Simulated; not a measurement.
# Tm2Ga6, PBE: a self-consistent calculation at fixed positions

Program: an electronic-structure code (development build), plane waves with its own PAW datasets. The cell matches entry 1522288 of the Crystallography Open Database, at 1.007 times its volume per atom.

## Input

Lengths are in Å, energies in eV and positions fractional. Keys for the starting density, mixing and convergence are left out.

```yaml
crystal:
  lattice:
    - [4.19771483, 0.0, 4.19771483]
    - [0.0, 4.19771483, 0.0]
    - [4.19771483, 0.0, -4.19771483]
  atoms:
    - { symbol: Tm, position: [0.0, 0.0, 0.0], spin: 2.0 }
    - { symbol: Tm, position: [0.5, 0.0, 0.5], spin: -2.0 }
    - { symbol: Ga, position: [0.25, 0.5, 0.75] }
    - { symbol: Ga, position: [0.75, 0.5, 0.25] }
    - { symbol: Ga, position: [0.0, 0.0, 0.5] }
    - { symbol: Ga, position: [0.5, 0.0, 0.0] }
    - { symbol: Ga, position: [0.25, 0.5, 0.25] }
    - { symbol: Ga, position: [0.75, 0.5, 0.75] }
kpoints:
  mp_grid: { grid: [3, 4, 3], shift: [0.0, 0.0, 0.0] }
magnetization:
  spin_polarized: true
scf:
  occupations: { method: tetrahedron }
hamiltonian:
  pseudopotentials: { kind: paw }
  xc: pbe
basis:
  ecutwfc: 420
```

## Result

- Free energy: -48524.8477 eV per cell, -6065.6060 eV per atom (its zero depends on the PAW datasets)
- Valence electrons: 124
- k-points at the start of the run: 19 (the crystal's symmetry wasn't imposed)
- Spin: collinear
- Total spin moment of the cell: about 0.0 μB

Electrons near each atom are the smooth valence density's integral over a sphere (radii in Å: Tm 1.40, Ga 1.40). The spheres may overlap, only waves up to 11 Å⁻¹ are summed, and the values aren't ionic charges. The spin moments are the program's own, from other spheres that don't overlap.

| Atom | Electrons | Spin moment, μB |
|---|---|---|
| Tm 1 | 20.98 | 1.35 |
| Tm 2 | 20.98 | -1.35 |
| Ga 3 | 11.98 | 0.00 |
| Ga 4 | 11.98 | 0.00 |
| Ga 5 | 11.97 | 0.01 |
| Ga 6 | 11.97 | -0.01 |
| Ga 7 | 11.98 | 0.00 |
| Ga 8 | 11.98 | 0.00 |

Long-wave Fourier components of the smooth valence density, as its integral over the cell times exp(-iG·r), in electrons:

| h k l | d, Å | Re | Im |
|---|---|---|---|
| 0 1 0 | 4.198 | 15.8 | 0.00 |
| 1 0 1 | 4.198 | 15.9 | 0.00 |
| 1 0 -1 | 4.198 | 15.9 | 0.00 |
| 0 0 2 | 2.968 | 13.1 | 0.00 |
| 1 1 1 | 2.968 | 13.1 | 0.00 |
| 1 1 -1 | 2.968 | 13.1 | 0.00 |
| 1 -1 1 | 2.968 | 13.1 | 0.00 |
| 1 -1 -1 | 2.968 | 13.1 | 0.00 |
| 2 0 0 | 2.968 | 13.1 | 0.00 |
| 0 1 2 | 2.424 | 74.9 | 0.00 |
| 0 1 -2 | 2.424 | 74.9 | 0.00 |
| 2 1 0 | 2.424 | 74.9 | 0.00 |
| 2 -1 0 | 2.424 | 74.9 | 0.00 |
| 0 2 0 | 2.099 | 67.2 | 0.00 |

This state isn't known to be the ground state. An open f shell has many self-consistent states, and a run often ends in a higher one.
